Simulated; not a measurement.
# Si2O4, r2SCAN: a self-consistent calculation at fixed positions

Program: an electronic-structure code (development build), plane waves with its own PAW datasets. The cell matches entry 9001683 of the Crystallography Open Database, at 0.981 times its volume per atom.

## Input

Lengths are in Å, energies in eV and positions fractional. Keys for the starting density, mixing and convergence are left out.

```yaml
crystal:
  lattice:
    - [4.15086107, 0.0, 0.0]
    - [0.0, 4.15086107, 0.0]
    - [0.0, 0.0, 2.64833144]
  atoms:
    - { symbol: Si, position: [0.0, 0.0, 0.0] }
    - { symbol: Si, position: [0.5, 0.5, 0.5] }
    - { symbol: O, position: [0.3059, 0.3059, 0.0] }
    - { symbol: O, position: [0.1941, 0.8059, 0.5] }
    - { symbol: O, position: [0.6941, 0.6941, 0.0] }
    - { symbol: O, position: [0.8059, 0.1941, 0.5] }
kpoints:
  mp_grid: { grid: [4, 4, 7], shift: [0.0, 0.0, 0.5] }
magnetization:
  spin_polarized: false
scf:
  occupations: { method: fermi_dirac, width: 0.1458 }
  lower_state_search: "off"
hamiltonian:
  pseudopotentials: { kind: paw }
  xc: r2scan
basis:
  ecutwfc: 500
```

## Result

- Free energy: -3559.3088 eV per cell, -593.2181 eV per atom (its zero depends on the PAW datasets)
- Energy extrapolated to zero smearing: -3559.3088 eV per cell
- Valence electrons: 32
- k-points at the start of the run: 24
- Spin: not polarised

Electrons near each atom are the smooth valence density's integral over a sphere (radii in Å: Si 1.40, O 0.95). The spheres may overlap, only waves up to 11 Å⁻¹ are summed, and the values aren't ionic charges.

| Atom | Electrons |
|---|---|
| Si 1 | 6.74 |
| Si 2 | 6.74 |
| O 3 | 6.06 |
| O 4 | 6.06 |
| O 5 | 6.06 |
| O 6 | 6.06 |

Long-wave Fourier components of the smooth valence density, as its integral over the cell times exp(-iG·r), in electrons:

| h k l | d, Å | Re | Im |
|---|---|---|---|
| 1 1 0 | 2.935 | 3.72 | 0.00 |
| 1 -1 0 | 2.935 | 3.72 | 0.00 |
| 0 1 1 | 2.233 | -4.47 | 0.00 |
| 0 1 -1 | 2.233 | -4.47 | 0.00 |
| 1 0 1 | 2.233 | -4.47 | 0.00 |
| 1 0 -1 | 2.233 | -4.47 | 0.00 |
| 0 2 0 | 2.075 | -9.61 | 0.00 |
| 2 0 0 | 2.075 | -9.61 | 0.00 |
| 1 1 1 | 1.966 | -10.8 | 0.00 |
| 1 1 -1 | 1.966 | -10.8 | 0.00 |
| 1 -1 1 | 1.966 | 10.8 | 0.00 |
| 1 -1 -1 | 1.966 | 10.8 | 0.00 |
| 1 2 0 | 1.856 | 6.86 | 0.00 |
| 1 -2 0 | 1.856 | -6.86 | 0.00 |

This state isn't known to be the ground state.
